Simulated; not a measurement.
# Mo4Se8Ga, PBE: a self-consistent calculation at fixed positions

Program: an electronic-structure code (development build), plane waves with its own PAW datasets. The cell matches entry 4003986 of the Crystallography Open Database, at 1.003 times its volume per atom.

## Input

Lengths are in Å, energies in eV and positions fractional. Keys for the starting density, mixing and convergence are left out.

```yaml
crystal:
  lattice:
    - [0.0, 5.085493, 5.085493]
    - [5.085493, 0.0, 5.085493]
    - [5.085493, 5.085493, 0.0]
  atoms:
    - { symbol: Mo, position: [0.39925, 0.39925, 0.39925] }
    - { symbol: Mo, position: [0.80225, 0.39925, 0.39925] }
    - { symbol: Mo, position: [0.39925, 0.39925, 0.80225] }
    - { symbol: Mo, position: [0.39925, 0.80225, 0.39925] }
    - { symbol: Se, position: [0.63624, 0.63624, 0.63624] }
    - { symbol: Se, position: [0.09128, 0.63624, 0.63624] }
    - { symbol: Se, position: [0.63624, 0.63624, 0.09128] }
    - { symbol: Se, position: [0.63624, 0.09128, 0.63624] }
    - { symbol: Se, position: [0.13655, 0.13655, 0.13655] }
    - { symbol: Se, position: [0.59035, 0.13655, 0.13655] }
    - { symbol: Se, position: [0.13655, 0.13655, 0.59035] }
    - { symbol: Se, position: [0.13655, 0.59035, 0.13655] }
    - { symbol: Ga, position: [0.0, 0.0, 0.0] }
kpoints:
  mp_grid: { grid: [3, 3, 3], shift: [0.0, 0.0, 0.0] }
magnetization:
  spin_polarized: false
scf:
  occupations: { method: cold, width: 0.0394 }
  lower_state_search: "off"
hamiltonian:
  pseudopotentials: { kind: paw }
  xc: pbe
basis:
  ecutwfc: 420
```

## Result

- Free energy: -67367.2468 eV per cell, -5182.0959 eV per atom (its zero depends on the PAW datasets)
- Energy extrapolated to zero smearing: -67367.2446 eV per cell
- Valence electrons: 197
- k-points at the start of the run: 4
- Spin: not polarised

Electrons near each atom are the smooth valence density's integral over a sphere (radii in Å: Mo 1.40, Se 1.40, Ga 1.40). The spheres may overlap, only waves up to 11 Å⁻¹ are summed, and the values aren't ionic charges.

| Atom | Electrons |
|---|---|
| Mo 1 | 12.83 |
| Mo 2 | 12.83 |
| Mo 3 | 12.83 |
| Mo 4 | 12.83 |
| Se 5 | 15.26 |
| Se 6 | 15.26 |
| Se 7 | 15.26 |
| Se 8 | 15.26 |
| Se 9 | 15.13 |
| Se 10 | 15.13 |
| Se 11 | 15.13 |
| Se 12 | 15.13 |
| Ga 13 | 12.24 |

Long-wave Fourier components of the smooth valence density, as its integral over the cell times exp(-iG·r), in electrons:

| h k l | d, Å | Re | Im |
|---|---|---|---|
| 0 0 1 | 5.872 | -13.3 | -9.83 |
| 0 1 0 | 5.872 | -13.3 | -9.83 |
| 1 0 0 | 5.872 | -13.3 | -9.83 |
| 1 1 1 | 5.872 | -13.3 | 9.83 |
| 0 1 1 | 5.085 | 8.91 | 0.00 |
| 1 0 1 | 5.085 | 8.91 | 0.00 |
| 1 1 0 | 5.085 | 8.91 | 0.00 |
| 0 1 -1 | 3.596 | 15.1 | 0.00 |
| 1 0 -1 | 3.596 | 15.1 | 0.00 |
| 1 1 2 | 3.596 | 15.1 | 0.00 |
| 1 2 1 | 3.596 | 15.1 | 0.00 |
| 1 -1 0 | 3.596 | 15.1 | 0.00 |
| 2 1 1 | 3.596 | 15.1 | 0.00 |
| 0 1 2 | 3.067 | 15.7 | -10.4 |

This state isn't known to be the ground state.
